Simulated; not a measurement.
# Bi2Ag2K4, PBE: a self-consistent calculation at fixed positions

Program: an electronic-structure code (development build), plane waves with its own PAW datasets. The cell is strained, with displaced atoms. It was generated, and needn't be a real material.

## Input

Lengths are in Å, energies in eV and positions fractional. Keys for the starting density, mixing and convergence are left out.

```yaml
crystal:
  lattice:
    - [5.277626, 4.188347, -0.000355]
    - [5.278285, -4.189178, 0.000425]
    - [-4.2e-05, 0.00059, -6.327]
  atoms:
    - { symbol: Bi, position: [0.220217, 0.757141, 0.721797] }
    - { symbol: Bi, position: [0.75959, 0.239926, 0.251869] }
    - { symbol: Ag, position: [0.527025, 0.496919, 0.98767] }
    - { symbol: Ag, position: [0.502309, 0.50119, 0.515334] }
    - { symbol: K, position: [0.687098, 0.006977, 0.736564] }
    - { symbol: K, position: [0.302962, 0.037219, 0.253134] }
    - { symbol: K, position: [0.968003, 0.649468, 0.267043] }
    - { symbol: K, position: [0.018343, 0.302521, 0.761489] }
kpoints:
  mp_grid: { grid: [3, 3, 3], shift: [0.0, 0.0, 0.0] }
magnetization:
  spin_polarized: false
scf:
  occupations: { method: fermi_dirac }
  lower_state_search: "off"
hamiltonian:
  pseudopotentials: { kind: paw }
  xc: pbe
basis:
  ecutwfc: 420
```

## Result

- Free energy: -46127.6349 eV per cell, -5765.9544 eV per atom (its zero depends on the PAW datasets)
- Energy extrapolated to zero smearing: -46127.6329 eV per cell
- Valence electrons: 104
- k-points at the start of the run: 14
- Spin: not polarised

Electrons near each atom are the smooth valence density's integral over a sphere (radii in Å: Bi 1.40, Ag 1.40, K 1.40). The spheres may overlap, only waves up to 11 Å⁻¹ are summed, and the values aren't ionic charges.

| Atom | Electrons |
|---|---|
| Bi 1 | 12.98 |
| Bi 2 | 13.02 |
| Ag 3 | 18.04 |
| Ag 4 | 18.10 |
| K 5 | 7.84 |
| K 6 | 7.83 |
| K 7 | 7.85 |
| K 8 | 7.85 |

Long-wave Fourier components of the smooth valence density, as the integral over the cell of the density times exp(-iG·r), in electrons:

| h k l | d, Å | Re | Im |
|---|---|---|---|
| 0 1 0 | 6.563 | -25.2 | -3.35 |
| 1 0 0 | 6.562 | -21.5 | 3.87 |
| 0 0 1 | 6.327 | -3.45 | 2.78 |
| 1 1 0 | 5.278 | 42.3 | -2.05 |
| 0 1 -1 | 4.555 | 11.3 | -2.17 |
| 1 0 1 | 4.555 | 11.4 | 2.04 |
| 0 1 1 | 4.554 | -12.4 | -4.28 |
| 1 0 -1 | 4.554 | -11.6 | 5.28 |
| 1 -1 0 | 4.189 | 1.78 | -4.29 |
| 1 1 -1 | 4.053 | 1.01 | -8.86 |
| 1 1 1 | 4.053 | -4.03 | 2.02 |
| 1 -1 1 | 3.493 | -16.1 | 0.50 |
| 1 -1 -1 | 3.492 | 19.8 | -3.57 |
| 0 2 0 | 3.281 | 14.0 | -4.75 |

This state isn't known to be the ground state.
